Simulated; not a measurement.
# Eu6Ga10Cl, a composed functional: a self-consistent calculation at fixed positions

Program: an electronic-structure code (development build), plane waves with its own PAW datasets. The cell is a crystal's, with a point defect. It was generated, and needn't be a real material.

## Input

Lengths are in Å, energies in eV and positions fractional. Keys for the starting density, mixing and convergence are left out.

```yaml
crystal:
  lattice:
    - [-15.556456, 0.063422, -0.043083]
    - [0.018932, -4.534293, -0.050805]
    - [0.006013, 2.328296, 5.610064]
  atoms:
    - { symbol: Eu, position: [0.998774, 0.764104, 0.512241] }
    - { symbol: Ga, position: [0.821172, 0.268939, 0.593854] }
    - { symbol: Ga, position: [0.160967, 0.292101, 0.601583] }
    - { symbol: Ga, position: [0.635637, 0.910847, 0.812265] }
    - { symbol: Ga, position: [0.353097, 0.878802, 0.795494] }
    - { symbol: Ga, position: [0.503758, 0.818376, 0.562554] }
    - { symbol: Ga, position: [0.991865, 0.410191, 0.849423] }
    - { symbol: Eu, position: [0.354704, 0.257514, 0.417729] }
    - { symbol: Eu, position: [0.637403, 0.166518, 0.385683] }
    - { symbol: Eu, position: [0.507586, 0.445285, 0.934233] }
    - { symbol: Eu, position: [0.859295, 0.043026, 0.048158] }
    - { symbol: Eu, position: [0.138739, 0.019288, 0.015686] }
    - { symbol: Ga, position: [0.711759, 0.496857, 0.989137] }
    - { symbol: Ga, position: [0.285263, 0.504786, 0.959131] }
    - { symbol: Ga, position: [0.770974, 0.750457, 0.442802] }
    - { symbol: Ga, position: [0.221522, 0.771374, 0.473155] }
    - { symbol: Cl, position: [0.236378, 0.659363, 0.741957] }
kpoints:
  mp_grid: { grid: [2, 4, 3], shift: [0.0, 0.0, 0.0] }
magnetization:
  spin_polarized: false
scf:
  occupations: { method: fermi_dirac, width: 0.1292 }
  lower_state_search: "off"
hamiltonian:
  pseudopotentials: { kind: paw }
  xc: { exchange: pbe, correlation: pbe }
basis:
  ecutwfc: 420
```

## Result

- Free energy: -91467.6266 eV per cell, -5380.4486 eV per atom (its zero depends on the PAW datasets)
- Energy extrapolated to zero smearing: -91464.1104 eV per cell
- Valence electrons: 239
- k-points at the start of the run: 14
- Spin: not polarised

Electrons near each atom are the smooth valence density's integral over a sphere (radii in Å: Eu 1.40, Ga 1.40, Cl 1.28). The spheres may overlap, only waves up to 11 Å⁻¹ are summed, and the values aren't ionic charges.

| Atom | Electrons |
|---|---|
| Eu 1 | 14.72 |
| Ga 2 | 12.08 |
| Ga 3 | 12.75 |
| Ga 4 | 12.07 |
| Ga 5 | 12.56 |
| Ga 6 | 12.09 |
| Ga 7 | 11.98 |
| Eu 8 | 14.80 |
| Eu 9 | 14.75 |
| Eu 10 | 14.76 |
| Eu 11 | 14.71 |
| Eu 12 | 14.90 |
| Ga 13 | 11.98 |
| Ga 14 | 12.79 |
| Ga 15 | 12.13 |
| Ga 16 | 12.82 |
| Cl 17 | 7.74 |

Long-wave Fourier components of the smooth valence density, as its integral over the cell times exp(-iG·r), in electrons:

| h k l | d, Å | Re | Im |
|---|---|---|---|
| 1 0 0 | 15.556 | -4.87 | -5.11 |
| 2 0 0 | 7.778 | -26.0 | -5.35 |
| 0 0 1 | 5.584 | -11.5 | 37.2 |
| 1 0 -1 | 5.265 | -13.3 | 4.17 |
| 1 0 1 | 5.246 | 13.0 | 1.39 |
| 3 0 0 | 5.185 | 1.00 | 9.41 |
| 2 0 -1 | 4.548 | 2.53 | -11.4 |
| 2 0 1 | 4.524 | 5.48 | 7.85 |
| 0 1 -1 | 4.233 | -3.63 | -1.82 |
| 0 1 0 | 4.168 | 4.83 | 1.86 |
| 1 -1 1 | 4.091 | -2.16 | -11.7 |
| 1 1 -1 | 4.079 | 4.81 | -10.9 |
| 1 -1 0 | 4.036 | -3.55 | 9.32 |
| 1 1 0 | 4.016 | 9.52 | 4.49 |

This state isn't known to be the ground state.
